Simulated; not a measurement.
# GeAg2S4Ba, a composed functional: a self-consistent calculation at fixed positions

Program: an electronic-structure code (development build), plane waves with its own PAW datasets. The cell matches entry 7209358 of the Crystallography Open Database, at 1.009 times its volume per atom.

## Input

Lengths are in Å, energies in eV and positions fractional. Keys for the starting density, mixing and convergence are left out.

```yaml
crystal:
  lattice:
    - [-3.423991, 3.423991, 4.020231]
    - [3.423991, -3.423991, 4.020231]
    - [3.423991, 3.423991, -4.020231]
  atoms:
    - { symbol: Ge, position: [0.5, 0.5, 0.0] }
    - { symbol: Ag, position: [0.75, 0.25, 0.5] }
    - { symbol: Ag, position: [0.25, 0.75, 0.5] }
    - { symbol: S, position: [0.5323, 0.5323, 0.3766] }
    - { symbol: S, position: [0.4677, 0.8443, 0.0] }
    - { symbol: S, position: [0.1557, 0.1557, 0.6234] }
    - { symbol: S, position: [0.8443, 0.4677, 0.0] }
    - { symbol: Ba, position: [0.0, 0.0, 0.0] }
kpoints:
  mp_grid: { grid: [4, 4, 4], shift: [0.0, 0.0, 0.0] }
magnetization:
  spin_polarized: false
scf:
  occupations: { method: fermi_dirac, width: 0.0649 }
  lower_state_search: "off"
hamiltonian:
  pseudopotentials: { kind: paw }
  xc: { exchange: { b88: 0.24, rpbe: 0.76 }, correlation: pbe }
basis:
  ecutwfc: 420
```

## Result

- Free energy: -29094.6458 eV per cell, -3636.8307 eV per atom (its zero depends on the PAW datasets)
- Energy extrapolated to zero smearing: -29094.6458 eV per cell
- Valence electrons: 86
- k-points at the start of the run: 13
- Spin: not polarised

Electrons near each atom are the smooth valence density's integral over a sphere (radii in Å: Ge 1.40, Ag 1.40, S 1.32, Ba 1.40). The spheres may overlap, only waves up to 11 Å⁻¹ are summed, and the values aren't ionic charges.

| Atom | Electrons |
|---|---|
| Ge 1 | 13.40 |
| Ag 2 | 17.97 |
| Ag 3 | 17.97 |
| S 4 | 5.42 |
| S 5 | 5.42 |
| S 6 | 5.42 |
| S 7 | 5.42 |
| Ba 8 | 7.34 |

Long-wave Fourier components of the smooth valence density, as its integral over the cell times exp(-iG·r), in electrons:

| h k l | d, Å | Re | Im |
|---|---|---|---|
| 0 1 0 | 5.213 | -9.26 | 0.00 |
| 0 1 -1 | 5.213 | -9.26 | 0.00 |
| 1 0 0 | 5.213 | -9.26 | 0.00 |
| 1 0 -1 | 5.213 | -9.26 | 0.00 |
| 0 0 1 | 4.842 | -11.6 | 0.00 |
| 1 -1 0 | 4.842 | -11.6 | 0.00 |
| 1 1 -1 | 4.020 | -19.5 | 0.00 |
| 1 -1 1 | 3.424 | 32.8 | 0.00 |
| 1 -1 -1 | 3.424 | 32.8 | 0.00 |
| 0 2 -1 | 3.093 | 38.5 | 8.87 |
| 1 1 0 | 3.093 | 38.5 | -8.87 |
| 1 1 -2 | 3.093 | 38.5 | -8.87 |
| 2 0 -1 | 3.093 | 38.5 | 8.87 |
| 0 1 1 | 2.862 | -4.71 | 5.35 |

This state isn't known to be the ground state.
